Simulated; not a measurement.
# Bi2I6, r2SCAN: a self-consistent calculation at fixed positions

Program: an electronic-structure code (development build), plane waves with its own PAW datasets. The cell is strained, with displaced atoms. It was generated, and needn't be a real material.

## Input

Lengths are in Å, energies in eV and positions fractional. Keys for the starting density, mixing and convergence are left out.

```yaml
crystal:
  lattice:
    - [3.743785, 6.596463, -0.424147]
    - [-3.879465, 6.674798, -0.174191]
    - [-0.184443, -4.741168, 7.412896]
  atoms:
    - { symbol: Bi, position: [0.162837, 0.161152, 0.511286] }
    - { symbol: Bi, position: [0.781702, 0.822914, 0.492602] }
    - { symbol: I, position: [0.38017, 0.118373, 0.186993] }
    - { symbol: I, position: [0.738399, 0.39961, 0.225454] }
    - { symbol: I, position: [0.11439, 0.697398, 0.209536] }
    - { symbol: I, position: [0.519016, 0.910693, 0.718964] }
    - { symbol: I, position: [0.290895, 0.585632, 0.783064] }
    - { symbol: I, position: [0.90719, 0.248692, 0.730298] }
kpoints:
  mp_grid: { grid: [3, 3, 3], shift: [0.5, 0.5, 0.5] }
magnetization:
  spin_polarized: false
scf:
  occupations: { method: fermi_dirac }
  lower_state_search: "off"
hamiltonian:
  pseudopotentials: { kind: paw }
  xc: r2scan
basis:
  ecutwfc: 500
```

## Result

- Free energy: -69992.3418 eV per cell, -8749.0427 eV per atom (its zero depends on the PAW datasets)
- Energy extrapolated to zero smearing: -69992.3409 eV per cell
- Valence electrons: 132
- k-points at the start of the run: 14
- Spin: not polarised

Electrons near each atom are the smooth valence density's integral over a sphere (radii in Å: Bi 1.40, I 1.40). The spheres may overlap, only waves up to 11 Å⁻¹ are summed, and the values aren't ionic charges.

| Atom | Electrons |
|---|---|
| Bi 1 | 12.60 |
| Bi 2 | 12.47 |
| I 3 | 14.99 |
| I 4 | 15.05 |
| I 5 | 15.01 |
| I 6 | 15.10 |
| I 7 | 15.00 |
| I 8 | 15.04 |

Long-wave Fourier components of the smooth valence density, as the integral over the cell of the density times exp(-iG·r), in electrons:

| h k l | d, Å | Re | Im |
|---|---|---|---|
| 0 0 1 | 7.180 | -15.3 | 1.17 |
| 1 1 -1 | 6.489 | 4.88 | 5.79 |
| 0 1 0 | 6.393 | 6.07 | -3.48 |
| 1 0 0 | 6.078 | 2.07 | -8.08 |
| 1 0 -1 | 5.850 | -10.8 | -4.64 |
| 0 1 -1 | 5.638 | -11.8 | -6.62 |
| 1 1 0 | 5.423 | -8.82 | -8.91 |
| 1 1 -2 | 4.373 | -13.1 | -7.36 |
| 0 1 1 | 4.215 | -16.2 | 5.41 |
| 1 0 1 | 3.962 | -6.67 | -12.5 |
| 1 2 -1 | 3.857 | -20.4 | 7.54 |
| 1 -1 0 | 3.805 | -18.1 | 3.28 |
| 2 1 -1 | 3.775 | -10.1 | 9.72 |
| 1 0 -2 | 3.775 | 11.1 | 3.02 |

This state isn't known to be the ground state.
